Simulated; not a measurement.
# SnTl2Cl6, PBEsol: a self-consistent calculation at fixed positions

Program: an electronic-structure code (development build), plane waves with its own PAW datasets. The cell is a known structure type with other elements put in, at an estimated volume. It was generated, and needn't be a real material.

## Input

Lengths are in Å, energies in eV and positions fractional. Keys for the starting density, mixing and convergence are left out.

```yaml
crystal:
  lattice:
    - [0.0, 4.910327, 4.910327]
    - [4.910327, 0.0, 4.910327]
    - [4.910327, 4.910327, 0.0]
  atoms:
    - { symbol: Sn, position: [0.0, 0.0, 0.0] }
    - { symbol: Tl, position: [0.25, 0.25, 0.25] }
    - { symbol: Tl, position: [0.75, 0.75, 0.75] }
    - { symbol: Cl, position: [0.765, 0.235, 0.235] }
    - { symbol: Cl, position: [0.235, 0.765, 0.235] }
    - { symbol: Cl, position: [0.235, 0.765, 0.765] }
    - { symbol: Cl, position: [0.765, 0.235, 0.765] }
    - { symbol: Cl, position: [0.235, 0.235, 0.765] }
    - { symbol: Cl, position: [0.765, 0.765, 0.235] }
kpoints:
  mp_grid: { grid: [3, 3, 3], shift: [0.0, 0.0, 0.0] }
magnetization:
  spin_polarized: false
scf:
  occupations: { method: fermi_dirac }
  lower_state_search: "off"
hamiltonian:
  pseudopotentials: { kind: paw }
  xc: pbesol
total_charge: -2
basis:
  ecutwfc: 420
```

## Result

- Free energy: -34898.3921 eV per cell, -3877.5991 eV per atom (its zero depends on the PAW datasets)
- Energy extrapolated to zero smearing: -34898.3230 eV per cell
- Valence electrons: 84
- k-points at the start of the run: 4
- Spin: not polarised

Electrons near each atom are the smooth valence density's integral over a sphere (radii in Å: Sn 1.40, Tl 1.40, Cl 1.28). The spheres may overlap, only waves up to 11 Å⁻¹ are summed, and the values aren't ionic charges.

| Atom | Electrons |
|---|---|
| Sn 1 | 13.03 |
| Tl 2 | 11.21 |
| Tl 3 | 11.21 |
| Cl 4 | 6.34 |
| Cl 5 | 6.34 |
| Cl 6 | 6.34 |
| Cl 7 | 6.34 |
| Cl 8 | 6.34 |
| Cl 9 | 6.34 |

Long-wave Fourier components of the smooth valence density, as its integral over the cell times exp(-iG·r), in electrons:

| h k l | d, Å | Re | Im |
|---|---|---|---|
| 0 0 1 | 5.670 | 14.8 | 0.00 |
| 0 1 0 | 5.670 | 14.8 | 0.00 |
| 1 0 0 | 5.670 | 14.8 | 0.00 |
| 1 1 1 | 5.670 | 14.8 | 0.00 |
| 0 1 1 | 4.910 | 2.18 | 0.00 |
| 1 0 1 | 4.910 | 2.18 | 0.00 |
| 1 1 0 | 4.910 | 2.18 | 0.00 |
| 0 1 -1 | 3.472 | 16.8 | 0.00 |
| 1 0 -1 | 3.472 | 16.8 | 0.00 |
| 1 1 2 | 3.472 | 16.8 | 0.00 |
| 1 2 1 | 3.472 | 16.8 | 0.00 |
| 1 -1 0 | 3.472 | 16.8 | 0.00 |
| 2 1 1 | 3.472 | 16.8 | 0.00 |
| 0 1 2 | 2.961 | 7.36 | 0.00 |

This state isn't known to be the ground state.
